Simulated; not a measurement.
# LuBr2O2, PBE with spin-orbit coupling: a self-consistent calculation at fixed positions

Program: an electronic-structure code (development build), plane waves with its own PAW datasets. The cell is a crystal's, with a point defect. It was generated, and needn't be a real material.

## Input

Lengths are in Å, energies in eV and positions fractional. Keys for the starting density, mixing and convergence are left out.

```yaml
crystal:
  lattice:
    - [3.826087, -0.079219, 0.041521]
    - [-0.079219, 3.771776, -0.002459]
    - [0.098883, -0.005857, 8.688817]
  atoms:
    - { symbol: Lu, position: [0.759282, 0.721096, 0.346209] }
    - { symbol: Br, position: [0.315308, 0.249708, 0.193468] }
    - { symbol: Br, position: [0.71643, 0.740858, 0.843295] }
    - { symbol: O, position: [0.78019, 0.279231, 0.480447] }
    - { symbol: O, position: [0.218597, 0.735452, 0.500523] }
kpoints:
  mp_grid: { grid: [5, 5, 2], shift: [0.0, 0.0, 0.5] }
magnetization:
  noncollinear: true
  spin_orbit: true
scf:
  occupations: { method: fermi_dirac }
hamiltonian:
  pseudopotentials: { kind: paw_fr }
  xc: pbe
basis:
  ecutwfc: 420
```

## Result

- Free energy: -21450.4330 eV per cell, -4290.0866 eV per atom (its zero depends on the PAW datasets)
- Energy extrapolated to zero smearing: -21450.3177 eV per cell
- Valence electrons: 51
- k-points at the start of the run: 25
- Spin: spinor wavefunctions, with every site's spin moment under 0.01 μB

Electrons near each atom are the smooth valence density's integral over a sphere (radii in Å: Lu 1.40, Br 1.40, O 0.95). The spheres may overlap, only waves up to 11 Å⁻¹ are summed, and the values aren't ionic charges.

| Atom | Electrons |
|---|---|
| Lu 1 | 23.01 |
| Br 2 | 6.12 |
| Br 3 | 5.69 |
| O 4 | 5.43 |
| O 5 | 5.33 |

Long-wave Fourier components of the smooth valence density, as its integral over the cell times exp(-iG·r), in electrons:

| h k l | d, Å | Re | Im |
|---|---|---|---|
| 0 0 1 | 8.687 | -19.3 | -20.6 |
| 0 0 2 | 4.344 | -2.05 | 21.4 |
| 1 0 0 | 3.823 | 0.56 | 19.4 |
| 0 1 0 | 3.769 | -5.07 | 18.7 |
| 1 0 1 | 3.528 | 6.43 | -10.0 |
| 1 0 -1 | 3.471 | -13.2 | -9.54 |
| 0 1 -1 | 3.459 | -4.97 | -12.4 |
| 0 1 1 | 3.457 | 11.2 | -7.01 |
| 1 0 2 | 2.902 | -18.4 | -3.74 |
| 0 0 3 | 2.896 | 3.56 | -3.71 |
| 0 1 -2 | 2.848 | 18.3 | -1.43 |
| 0 1 2 | 2.846 | -18.3 | -7.74 |
| 1 0 -2 | 2.839 | 22.7 | -6.39 |
| 1 -1 0 | 2.742 | 12.0 | -4.87 |

A later search on this cell and these settings reached a state 45 meV per atom lower, so the state above isn't the ground state.
